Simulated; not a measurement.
# PtF3, PBE: a self-consistent calculation at fixed positions

Program: an electronic-structure code (development build), plane waves with its own PAW datasets. The system is an isolated atom, molecule or cluster in a periodic box.

## Input

Lengths are in Å, energies in eV and positions fractional. Keys for the starting density, mixing and convergence are left out.

```yaml
crystal:
  lattice:
    - [15.851283, 0.0, 0.0]
    - [0.0, 15.851283, 0.0]
    - [0.0, 0.0, 15.851283]
  atoms:
    - { symbol: Pt, position: [0.5, 0.5, 0.5] }
    - { symbol: F, position: [0.626109324, 0.5, 0.5] }
    - { symbol: F, position: [0.436945338, 0.609213878, 0.5] }
    - { symbol: F, position: [0.436945338, 0.390786122, 0.5] }
kpoints:
  mp_grid: { grid: [1, 1, 1], shift: [0.0, 0.0, 0.0] }
magnetization:
  spin_polarized: true
scf:
  occupations: { method: fermi_dirac }
hamiltonian:
  pseudopotentials: { kind: paw }
  xc: pbe
basis:
  ecutwfc: 420
```

## Result

- Free energy: -14941.7207 eV per cell, -3735.4302 eV per atom (its zero depends on the PAW datasets)
- Energy extrapolated to zero smearing: -14941.6191 eV per cell
- Valence electrons: 39
- k-points at the start of the run: 1
- Spin: collinear
- Total spin moment of the cell: about 1.3 μB

Electrons near each atom are the smooth valence density's integral over a sphere (radii in Å: Pt 1.40, F 0.96). The spheres may overlap, only waves up to 11 Å⁻¹ are summed, and the values aren't ionic charges. The spin moments are the program's own, from other spheres that don't overlap.

| Atom | Electrons | Spin moment, μB |
|---|---|---|
| Pt 1 | 16.65 | 0.64 |
| F 2 | 6.56 | 0.15 |
| F 3 | 6.56 | 0.15 |
| F 4 | 6.56 | 0.15 |

Long-wave Fourier components of the smooth valence density, as its integral over the cell times exp(-iG·r), in electrons:

| h k l | d, Å | Re | Im |
|---|---|---|---|
| 0 0 1 | 15.851 | -38.4 | 0.00 |
| 0 1 0 | 15.851 | -35.2 | 0.00 |
| 1 0 0 | 15.851 | -35.2 | -0.43 |
| 0 1 1 | 11.209 | 34.7 | 0.00 |
| 0 1 -1 | 11.209 | 34.7 | 0.00 |
| 1 0 1 | 11.209 | 34.7 | 0.42 |
| 1 0 -1 | 11.209 | 34.7 | 0.42 |
| 1 1 0 | 11.209 | 31.7 | -0.81 |
| 1 -1 0 | 11.209 | 31.7 | -0.81 |
| 1 1 1 | 9.152 | -31.2 | 0.80 |
| 1 1 -1 | 9.152 | -31.2 | 0.80 |
| 1 -1 1 | 9.152 | -31.2 | 0.80 |
| 1 -1 -1 | 9.152 | -31.2 | 0.80 |
| 0 0 2 | 7.926 | 36.7 | 0.00 |

This state isn't known to be the ground state.
